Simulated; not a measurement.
# La3Pd3Mg3, PBEsol with spin-orbit coupling: a self-consistent calculation at fixed positions

Program: an electronic-structure code (development build), plane waves with its own PAW datasets. The cell is a known structure type with other elements put in, at an estimated volume. It was generated, and needn't be a real material.

## Input

Lengths are in Å, energies in eV and positions fractional. Keys for the starting density, mixing and convergence are left out.

```yaml
crystal:
  lattice:
    - [3.85421, 6.675685, 0.0]
    - [-3.85421, 6.675685, 0.0]
    - [0.0, 0.0, 4.122644]
  atoms:
    - { symbol: La, position: [0.58362, 0.41638, 0.5] }
    - { symbol: La, position: [0.41638, 0.0, 0.5] }
    - { symbol: La, position: [0.0, 0.58362, 0.5] }
    - { symbol: Pd, position: [0.0, 0.0, 0.5] }
    - { symbol: Mg, position: [0.2375, 0.7625, 0.0] }
    - { symbol: Mg, position: [0.7625, 0.0, 0.0] }
    - { symbol: Mg, position: [0.0, 0.2375, 0.0] }
    - { symbol: Pd, position: [0.3333, 0.3334, 0.0] }
    - { symbol: Pd, position: [0.6667, 0.6666, 0.0] }
kpoints:
  mp_grid: { grid: [3, 3, 5], shift: [0.0, 0.0, 0.5] }
magnetization:
  noncollinear: true
  spin_orbit: true
scf:
  occupations: { method: fermi_dirac }
hamiltonian:
  pseudopotentials: { kind: paw_fr }
  xc: pbesol
basis:
  ecutwfc: 420
```

## Result

- Free energy: -44967.4755 eV per cell, -4996.3862 eV per atom (its zero depends on the PAW datasets)
- Energy extrapolated to zero smearing: -44967.3613 eV per cell
- Valence electrons: 117
- k-points at the start of the run: 12
- Spin: spinor wavefunctions, with every site's spin moment under 0.01 μB

Electrons near each atom are the smooth valence density's integral over a sphere (radii in Å: La 1.40, Pd 1.40, Mg 1.40). The spheres may overlap, only waves up to 11 Å⁻¹ are summed, and the values aren't ionic charges.

| Atom | Electrons |
|---|---|
| La 1 | 8.21 |
| La 2 | 8.21 |
| La 3 | 8.21 |
| Pd 4 | 17.32 |
| Mg 5 | 9.03 |
| Mg 6 | 9.04 |
| Mg 7 | 9.03 |
| Pd 8 | 17.29 |
| Pd 9 | 17.29 |

Long-wave Fourier components of the smooth valence density, as its integral over the cell times exp(-iG·r), in electrons:

| h k l | d, Å | Re | Im |
|---|---|---|---|
| 0 1 0 | 6.676 | 4.21 | 0.00 |
| 1 0 0 | 6.676 | 4.22 | 0.00 |
| 1 1 0 | 6.676 | 4.22 | 0.00 |
| 0 0 1 | 4.123 | 20.0 | 0.00 |
| 1 2 0 | 3.854 | 27.7 | 3.83 |
| 1 -1 0 | 3.854 | 27.7 | 3.83 |
| 2 1 0 | 3.854 | 27.7 | -3.83 |
| 0 1 1 | 3.508 | -13.6 | 0.00 |
| 0 1 -1 | 3.508 | -13.6 | 0.00 |
| 1 0 1 | 3.508 | -13.6 | 0.00 |
| 1 0 -1 | 3.508 | -13.6 | 0.00 |
| 1 1 1 | 3.508 | -13.6 | 0.00 |
| 1 1 -1 | 3.508 | -13.6 | 0.00 |
| 0 2 0 | 3.338 | 2.18 | 0.00 |

This state isn't known to be the ground state.
